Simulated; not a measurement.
# KO2Yb, r2SCAN with spin-orbit coupling: a self-consistent calculation at fixed positions

Program: an electronic-structure code (development build), plane waves with its own PAW datasets. The cell is a known structure type with other elements put in, then strained and with its atoms displaced. It was generated, and needn't be a real material.

## Input

Lengths are in Å, energies in eV and positions fractional. Keys for the starting density, mixing and convergence are left out.

```yaml
crystal:
  lattice:
    - [1.661052, 2.861359, -0.011943]
    - [-1.66839, 2.865596, -0.012797]
    - [0.004052, -1.935848, 6.223828]
  atoms:
    - { symbol: K, position: [0.983048, 0.047056, 0.010478] }
    - { symbol: O, position: [0.237253, 0.211037, 0.682255] }
    - { symbol: O, position: [0.765199, 0.776653, 0.315851] }
    - { symbol: Yb, position: [0.533899, 0.469767, 0.502652], spin: 1, spin_axis: [0.87899, 0.15306, -0.45161] }
kpoints:
  mp_grid: { grid: [6, 6, 3], shift: [0.5, 0.0, 0.0] }
magnetization:
  noncollinear: true
  spin_orbit: true
scf:
  occupations: { method: methfessel_paxton, width: 0.02 }
hamiltonian:
  pseudopotentials: { kind: paw_fr }
  xc: r2scan
basis:
  ecutwfc: 500
```

## Result

- Free energy: -16466.9018 eV per cell, -4116.7255 eV per atom (its zero depends on the PAW datasets)
- Energy extrapolated to zero smearing: -16466.9018 eV per cell
- Valence electrons: 45
- k-points at the start of the run: 108
- Spin: spinor wavefunctions
- Total spin moment of the cell: about (0.8, 0.1, -0.4) μB

Electrons near each atom are the smooth valence density's integral over a sphere (radii in Å: K 1.40, O 0.95, Yb 1.40). The spheres may overlap, only waves up to 11 Å⁻¹ are summed, and the values aren't ionic charges. The spin moments are the program's own, under a smooth weight round each atom that overlaps its neighbours', so an atom can show some of a neighbour's spin and they needn't add up to the total.

| Atom | Electrons | Spin moment (x, y, z), μB |
|---|---|---|
| K 1 | 7.92 | 0.00, 0.00, 0.00 |
| O 2 | 5.75 | 0.05, 0.01, -0.03 |
| O 3 | 5.75 | 0.05, 0.01, -0.03 |
| Yb 4 | 22.28 | 0.73, 0.13, -0.37 |

Long-wave Fourier components of the smooth valence density, as the integral over the cell of the density times exp(-iG·r), in electrons:

| h k l | d, Å | Re | Im |
|---|---|---|---|
| 0 0 1 | 6.215 | -18.6 | -0.17 |
| 0 0 2 | 3.108 | 15.4 | -1.31 |
| 0 1 0 | 2.846 | -9.05 | -4.31 |
| 1 0 0 | 2.840 | -9.83 | 3.84 |
| 1 1 -1 | 2.834 | -9.85 | -0.47 |
| 0 1 -1 | 2.757 | 11.2 | 1.83 |
| 1 0 -1 | 2.751 | 11.5 | -2.11 |
| 1 1 0 | 2.731 | 11.7 | -1.47 |
| 1 1 -2 | 2.449 | 25.0 | 0.04 |
| 0 1 1 | 2.446 | 24.1 | 1.29 |
| 1 0 1 | 2.443 | 24.7 | -3.06 |
| 0 1 -2 | 2.285 | -5.19 | -3.47 |
| 1 0 -2 | 2.281 | -4.71 | 3.16 |
| 1 1 1 | 2.262 | -5.12 | -0.21 |

This state isn't known to be the ground state.
